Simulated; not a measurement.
# V2O4, r2SCAN +U: a self-consistent calculation at fixed positions

Program: an electronic-structure code (development build), plane waves with its own PAW datasets. The cell is a known structure type with other elements put in, at an estimated volume. It was generated, and needn't be a real material.

## Input

Lengths are in Å, energies in eV and positions fractional. Keys for the starting density, mixing and convergence are left out.

```yaml
crystal:
  lattice:
    - [4.65003212, 0.0, 0.0]
    - [0.0, 4.65003212, 0.0]
    - [0.0, 0.0, 3.05670641]
  atoms:
    - { symbol: V, position: [0.0, 0.0, 0.0], spin: 1.0 }
    - { symbol: V, position: [0.5, 0.5, 0.5], spin: 1.0 }
    - { symbol: O, position: [0.304, 0.304, 0.0] }
    - { symbol: O, position: [0.696, 0.696, 0.0] }
    - { symbol: O, position: [0.804, 0.196, 0.5] }
    - { symbol: O, position: [0.196, 0.804, 0.5] }
kpoints:
  mp_grid: { grid: [4, 4, 6], shift: [0.0, 0.0, 0.5] }
magnetization:
  spin_polarized: true
scf:
  occupations: { method: fermi_dirac, width: 0.0514 }
hamiltonian:
  pseudopotentials: { kind: paw }
  xc: r2scan
  hubbard:
    projectors: all-electron-ortho-atomic
    sites: [{ species: V, l: d, u_eff: 6.59 }]
basis:
  ecutwfc: 500
```

## Result

- Free energy: -8103.2870 eV per cell, -1350.5478 eV per atom (its zero depends on the PAW datasets)
- Energy extrapolated to zero smearing: -8103.2870 eV per cell
- Valence electrons: 50
- k-points at the start of the run: 18
- Spin: collinear
- Total spin moment of the cell: about 2.0 μB

Electrons near each atom are the smooth valence density's integral over a sphere (radii in Å: V 1.40, O 0.95). The spheres may overlap, only waves up to 11 Å⁻¹ are summed, and the values aren't ionic charges. The spin moments are the program's own, from other spheres that don't overlap.

| Atom | Electrons | Spin moment, μB |
|---|---|---|
| V 1 | 12.52 | 1.01 |
| V 2 | 12.52 | 1.01 |
| O 3 | 5.75 | -0.12 |
| O 4 | 5.75 | -0.12 |
| O 5 | 5.75 | -0.12 |
| O 6 | 5.75 | -0.12 |

Long-wave Fourier components of the smooth valence density, as its integral over the cell times exp(-iG·r), in electrons:

| h k l | d, Å | Re | Im |
|---|---|---|---|
| 1 1 0 | 3.288 | 19.1 | 0.00 |
| 1 -1 0 | 3.288 | 19.1 | 0.00 |
| 0 1 1 | 2.554 | 8.82 | 0.00 |
| 0 1 -1 | 2.554 | 8.82 | 0.00 |
| 1 0 1 | 2.554 | 8.82 | 0.00 |
| 1 0 -1 | 2.554 | 8.82 | 0.00 |
| 0 2 0 | 2.325 | 1.83 | 0.00 |
| 2 0 0 | 2.325 | 1.83 | 0.00 |
| 1 1 1 | 2.239 | -12.4 | 0.00 |
| 1 1 -1 | 2.239 | -12.4 | 0.00 |
| 1 -1 1 | 2.239 | 12.4 | 0.00 |
| 1 -1 -1 | 2.239 | 12.4 | 0.00 |
| 1 2 0 | 2.080 | 7.79 | 0.00 |
| 1 -2 0 | 2.080 | -7.79 | 0.00 |

This state isn't known to be the ground state.
